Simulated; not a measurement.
# Rb3F6Tl, a composed functional: a self-consistent calculation at fixed positions

Program: an electronic-structure code (development build), plane waves with its own PAW datasets. The cell is a slab in vacuum. It was generated, and needn't be a real material.

## Input

Lengths are in Å, energies in eV and positions fractional. Keys for the starting density, mixing and convergence are left out.

```yaml
crystal:
  lattice:
    - [6.794697, 0.0, 0.0]
    - [3.648258, 5.53559, 0.0]
    - [0.0, 0.0, 16.169489]
  atoms:
    - { symbol: Rb, position: [0.400424, 0.356989, 0.1342] }
    - { symbol: F, position: [0.18215, 0.752892, 0.037645] }
    - { symbol: F, position: [0.620006, 0.957264, 0.233635] }
    - { symbol: Rb, position: [0.08672, 0.015315, 0.223398] }
    - { symbol: Rb, position: [0.705201, 0.700411, 0.050859] }
    - { symbol: F, position: [0.067425, 0.674354, 0.306391] }
    - { symbol: F, position: [0.96052, 0.215722, 0.062807] }
    - { symbol: F, position: [0.480879, 0.668914, 0.302892] }
    - { symbol: F, position: [0.850114, 0.48715, 0.206022] }
    - { symbol: Tl, position: [0.772225, 0.667093, 0.303763] }
kpoints:
  mp_grid: { grid: [3, 3, 1], shift: [0.0, 0.0, 0.0] }
magnetization:
  spin_polarized: false
scf:
  occupations: { method: methfessel_paxton, width: 0.0612 }
  lower_state_search: "off"
hamiltonian:
  pseudopotentials: { kind: paw }
  xc: { exchange: r2scan, correlation: pbe }
basis:
  ecutwfc: 500
```

## Result

- Free energy: -26150.9366 eV per cell, -2615.0937 eV per atom (its zero depends on the PAW datasets)
- Energy extrapolated to zero smearing: -26150.9371 eV per cell
- Valence electrons: 82
- k-points at the start of the run: 5
- Spin: not polarised

Electrons near each atom are the smooth valence density's integral over a sphere (radii in Å: Rb 1.40, F 0.96, Tl 1.40). The spheres may overlap, only waves up to 11 Å⁻¹ are summed, and the values aren't ionic charges.

| Atom | Electrons |
|---|---|
| Rb 1 | 7.47 |
| F 2 | 6.66 |
| F 3 | 6.80 |
| Rb 4 | 7.49 |
| Rb 5 | 7.46 |
| F 6 | 6.71 |
| F 7 | 6.67 |
| F 8 | 6.74 |
| F 9 | 6.84 |
| Tl 10 | 11.87 |

Long-wave Fourier components of the smooth valence density, as its integral over the cell times exp(-iG·r), in electrons:

| h k l | d, Å | Re | Im |
|---|---|---|---|
| 0 0 1 | 16.169 | 22.6 | -60.6 |
| 0 0 2 | 8.085 | -23.0 | -12.2 |
| 1 1 0 | 5.907 | -5.78 | -9.71 |
| 1 0 0 | 5.673 | 7.97 | 11.0 |
| 1 1 1 | 5.548 | -1.42 | 4.91 |
| 1 1 -1 | 5.548 | 11.9 | -11.7 |
| 0 1 0 | 5.536 | -9.55 | 22.6 |
| 0 0 3 | 5.390 | 16.0 | 8.88 |
| 1 0 1 | 5.353 | 15.4 | -5.65 |
| 1 0 -1 | 5.353 | -5.93 | 2.15 |
| 0 1 1 | 5.237 | 17.5 | 3.30 |
| 0 1 -1 | 5.237 | -16.4 | -11.1 |
| 1 1 2 | 4.770 | 10.1 | -2.22 |
| 1 1 -2 | 4.770 | 12.7 | 5.97 |

This state isn't known to be the ground state.
